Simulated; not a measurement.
# Zn4Pd2O8, r2SCAN: a self-consistent calculation at fixed positions

Program: an electronic-structure code (development build), plane waves with its own PAW datasets. The cell is strained, with displaced atoms. It was generated, and needn't be a real material.

## Input

Lengths are in Å, energies in eV and positions fractional. Keys for the starting density, mixing and convergence are left out.

```yaml
crystal:
  lattice:
    - [0.084138, 4.347731, 4.297032]
    - [4.290606, 0.051457, 4.329712]
    - [4.326184, 4.415989, 0.01588]
  atoms:
    - { symbol: Zn, position: [0.487865, 0.502166, 0.500315] }
    - { symbol: Zn, position: [0.994995, 0.495155, 0.500536] }
    - { symbol: Zn, position: [0.519634, 0.484108, 0.007544] }
    - { symbol: Zn, position: [0.478422, 0.008093, 0.495979] }
    - { symbol: Pd, position: [0.858515, 0.888778, 0.863423] }
    - { symbol: Pd, position: [0.108484, 0.125995, 0.134952] }
    - { symbol: O, position: [0.253754, 0.224155, 0.265978] }
    - { symbol: O, position: [0.274461, 0.756363, 0.741972] }
    - { symbol: O, position: [0.235498, 0.265335, 0.777157] }
    - { symbol: O, position: [0.741917, 0.26096, 0.787539] }
    - { symbol: O, position: [0.754958, 0.251476, 0.232684] }
    - { symbol: O, position: [0.749524, 0.758463, 0.751483] }
    - { symbol: O, position: [0.26888, 0.741545, 0.253733] }
    - { symbol: O, position: [0.757636, 0.7467, 0.234833] }
kpoints:
  mp_grid: { grid: [4, 4, 4], shift: [0.5, 0.5, 0.5] }
magnetization:
  spin_polarized: false
scf:
  occupations: { method: fermi_dirac }
  lower_state_search: "off"
hamiltonian:
  pseudopotentials: { kind: paw }
  xc: r2scan
basis:
  ecutwfc: 500
```

## Result

- Free energy: -31810.2501 eV per cell, -2272.1607 eV per atom (its zero depends on the PAW datasets)
- Energy extrapolated to zero smearing: -31810.1453 eV per cell
- Valence electrons: 132
- k-points at the start of the run: 32
- Spin: not polarised

Electrons near each atom are the smooth valence density's integral over a sphere (radii in Å: Zn 1.40, Pd 1.40, O 0.95). The spheres may overlap, only waves up to 11 Å⁻¹ are summed, and the values aren't ionic charges.

| Atom | Electrons |
|---|---|
| Zn 1 | 11.34 |
| Zn 2 | 11.22 |
| Zn 3 | 11.67 |
| Zn 4 | 11.48 |
| Pd 5 | 18.12 |
| Pd 6 | 18.44 |
| O 7 | 5.70 |
| O 8 | 5.64 |
| O 9 | 5.70 |
| O 10 | 5.72 |
| O 11 | 5.80 |
| O 12 | 5.73 |
| O 13 | 5.68 |
| O 14 | 5.67 |

Long-wave Fourier components of the smooth valence density, as its integral over the cell times exp(-iG·r), in electrons:

| h k l | d, Å | Re | Im |
|---|---|---|---|
| 1 1 1 | 5.034 | -1.10 | -0.97 |
| 0 0 1 | 5.008 | 1.64 | -0.72 |
| 0 1 0 | 4.954 | 1.51 | -2.53 |
| 1 0 0 | 4.904 | -0.28 | 1.58 |
| 1 0 1 | 4.355 | -1.76 | 5.60 |
| 1 1 0 | 4.305 | 1.10 | -2.92 |
| 0 1 1 | 4.265 | -1.16 | -2.86 |
| 1 1 2 | 3.090 | -22.8 | -2.83 |
| 0 1 -1 | 3.068 | 22.9 | -2.68 |
| 2 1 1 | 3.055 | -22.4 | -1.57 |
| 1 2 1 | 3.047 | -23.0 | -0.32 |
| 1 0 -1 | 3.013 | 22.6 | 6.46 |
| 1 -1 0 | 3.006 | 22.2 | 1.55 |
| 1 0 2 | 2.639 | -29.2 | -1.87 |

This state isn't known to be the ground state.
